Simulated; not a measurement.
# Gd8In4Ge8, PBE: a self-consistent calculation at fixed positions

Program: an electronic-structure code (development build), plane waves with its own PAW datasets. The cell is strained, with displaced atoms. It was generated, and needn't be a real material.

## Input

Lengths are in Å, energies in eV and positions fractional. Keys for the starting density, mixing and convergence are left out.

```yaml
crystal:
  lattice:
    - [7.148038, -0.124305, -0.03968]
    - [-0.147172, 7.382473, 4.356101]
    - [-0.045734, 0.234587, 8.305134]
  atoms:
    - { symbol: Gd, position: [0.188023, 0.715687, 0.410565] }
    - { symbol: Gd, position: [0.223159, 0.689514, 0.913028] }
    - { symbol: Gd, position: [0.3582, 0.174228, 0.159968] }
    - { symbol: Gd, position: [0.316812, 0.187822, 0.670584] }
    - { symbol: Gd, position: [0.795469, 0.339765, 0.050546] }
    - { symbol: Gd, position: [0.831591, 0.321142, 0.585017] }
    - { symbol: Gd, position: [0.682743, 0.822952, 0.337041] }
    - { symbol: Gd, position: [0.677441, 0.836778, 0.847235] }
    - { symbol: In, position: [0.972323, 0.963273, 0.010371] }
    - { symbol: In, position: [0.985392, 0.014735, 0.500932] }
    - { symbol: In, position: [0.49128, 0.495145, 0.249745] }
    - { symbol: In, position: [0.486383, 0.533163, 0.750138] }
    - { symbol: Ge, position: [0.392531, 0.832605, 0.094601] }
    - { symbol: Ge, position: [0.34895, 0.859212, 0.579091] }
    - { symbol: Ge, position: [0.099627, 0.357538, 0.301539] }
    - { symbol: Ge, position: [0.133053, 0.352252, 0.811225] }
    - { symbol: Ge, position: [0.601031, 0.097034, 0.426853] }
    - { symbol: Ge, position: [0.599878, 0.105898, 0.908717] }
    - { symbol: Ge, position: [0.876093, 0.60063, 0.183123] }
    - { symbol: Ge, position: [0.882276, 0.585035, 0.712921] }
kpoints:
  mp_grid: { grid: [3, 3, 3], shift: [0.0, 0.0, 0.0] }
magnetization:
  spin_polarized: false
scf:
  occupations: { method: fermi_dirac }
  lower_state_search: "off"
hamiltonian:
  pseudopotentials: { kind: paw }
  xc: pbe
basis:
  ecutwfc: 420
```

## Result

- Free energy: -131361.7160 eV per cell, -6568.0858 eV per atom (its zero depends on the PAW datasets)
- Energy extrapolated to zero smearing: -131358.5308 eV per cell
- Valence electrons: 308
- k-points at the start of the run: 14
- Spin: not polarised

Electrons near each atom are the smooth valence density's integral over a sphere (radii in Å: Gd 1.40, In 1.40, Ge 1.40). The spheres may overlap, only waves up to 11 Å⁻¹ are summed, and the values aren't ionic charges.

| Atom | Electrons |
|---|---|
| Gd 1 | 16.06 |
| Gd 2 | 16.11 |
| Gd 3 | 16.01 |
| Gd 4 | 16.02 |
| Gd 5 | 16.06 |
| Gd 6 | 15.92 |
| Gd 7 | 15.94 |
| Gd 8 | 16.05 |
| In 9 | 11.56 |
| In 10 | 11.58 |
| In 11 | 11.59 |
| In 12 | 11.66 |
| Ge 13 | 13.36 |
| Ge 14 | 13.43 |
| Ge 15 | 13.13 |
| Ge 16 | 13.15 |
| Ge 17 | 13.18 |
| Ge 18 | 13.28 |
| Ge 19 | 13.17 |
| Ge 20 | 13.17 |

Long-wave Fourier components of the smooth valence density, as its integral over the cell times exp(-iG·r), in electrons:

| h k l | d, Å | Re | Im |
|---|---|---|---|
| 0 1 1 | 7.381 | -1.05 | 1.65 |
| 0 1 0 | 7.253 | 1.89 | 4.86 |
| 1 0 0 | 7.145 | -9.90 | -0.65 |
| 0 0 1 | 7.033 | 5.04 | 2.98 |
| 1 -1 -1 | 5.201 | 6.41 | -0.06 |
| 1 -1 0 | 5.179 | -34.2 | 5.75 |
| 1 1 1 | 5.068 | 0.10 | 5.81 |
| 1 0 1 | 5.033 | -4.83 | 8.07 |
| 1 1 0 | 5.005 | -24.1 | -7.14 |
| 1 0 -1 | 4.991 | -9.91 | 3.16 |
| 0 2 1 | 4.283 | 4.80 | 3.65 |
| 0 1 2 | 4.147 | 21.6 | 13.4 |
| 0 1 -1 | 4.080 | -11.7 | 5.23 |
| 1 -2 -1 | 3.732 | 14.7 | -2.84 |

This state isn't known to be the ground state.
